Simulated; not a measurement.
# Cu2P2O8, PBEsol: a self-consistent calculation at fixed positions

Program: an electronic-structure code (development build), plane waves with its own PAW datasets. The cell is a known structure type with other elements put in, at an estimated volume. It was generated, and needn't be a real material.

## Input

Lengths are in Å, energies in eV and positions fractional. Keys for the starting density, mixing and convergence are left out.

```yaml
crystal:
  lattice:
    - [4.80376558, 0.0, 0.0]
    - [-0.74773879, 5.91504522, 0.0]
    - [-0.2180476, 0.11678096, 4.97652503]
  atoms:
    - { symbol: Cu, position: [0.5065, 0.6608, 0.2555] }
    - { symbol: Cu, position: [0.4935, 0.3392, 0.7445] }
    - { symbol: P, position: [0.9775, 0.1729, 0.2447] }
    - { symbol: P, position: [0.0225, 0.8271, 0.7553] }
    - { symbol: O, position: [0.2635, 0.3802, 0.4015] }
    - { symbol: O, position: [0.7365, 0.6198, 0.5985] }
    - { symbol: O, position: [0.2175, 0.909, 0.4465] }
    - { symbol: O, position: [0.7825, 0.091, 0.5535] }
    - { symbol: O, position: [0.7527, 0.3567, 0.0745] }
    - { symbol: O, position: [0.2473, 0.6433, 0.9255] }
    - { symbol: O, position: [0.7845, 0.8778, 0.0729] }
    - { symbol: O, position: [0.2155, 0.1222, 0.9271] }
kpoints:
  mp_grid: { grid: [4, 3, 4], shift: [0.0, 0.5, 0.5] }
magnetization:
  spin_polarized: false
scf:
  occupations: { method: fermi_dirac }
  lower_state_search: "off"
hamiltonian:
  pseudopotentials: { kind: paw }
  xc: pbesol
basis:
  ecutwfc: 420
```

## Result

- Free energy: -19131.7900 eV per cell, -1594.3158 eV per atom (its zero depends on the PAW datasets)
- Energy extrapolated to zero smearing: -19131.6154 eV per cell
- Valence electrons: 96
- k-points at the start of the run: 24
- Spin: not polarised

Electrons near each atom are the smooth valence density's integral over a sphere (radii in Å: Cu 1.40, P 1.39, O 0.95). The spheres may overlap, only waves up to 11 Å⁻¹ are summed, and the values aren't ionic charges.

| Atom | Electrons |
|---|---|
| Cu 1 | 18.56 |
| Cu 2 | 18.56 |
| P 3 | 5.19 |
| P 4 | 5.19 |
| O 5 | 5.53 |
| O 6 | 5.53 |
| O 7 | 5.46 |
| O 8 | 5.46 |
| O 9 | 5.53 |
| O 10 | 5.53 |
| O 11 | 5.49 |
| O 12 | 5.49 |

Long-wave Fourier components of the smooth valence density, as its integral over the cell times exp(-iG·r), in electrons:

| h k l | d, Å | Re | Im |
|---|---|---|---|
| 0 1 0 | 5.913 | -12.9 | 0.00 |
| 0 0 1 | 4.976 | -0.63 | 0.00 |
| 1 0 0 | 4.762 | -23.7 | 0.00 |
| 1 -1 0 | 3.957 | 23.6 | 0.00 |
| 0 1 1 | 3.852 | 19.5 | 0.00 |
| 0 1 -1 | 3.764 | -20.4 | 0.00 |
| 1 0 -1 | 3.512 | 0.33 | 0.00 |
| 1 1 0 | 3.502 | 20.5 | 0.00 |
| 1 0 1 | 3.373 | 3.57 | 0.00 |
| 1 -1 -1 | 3.175 | -30.2 | 0.00 |
| 1 -1 1 | 3.025 | 24.2 | 0.00 |
| 0 2 0 | 2.957 | -11.5 | 0.00 |
| 1 1 -1 | 2.886 | 24.0 | 0.00 |
| 1 1 1 | 2.843 | -23.5 | 0.00 |

This state isn't known to be the ground state.
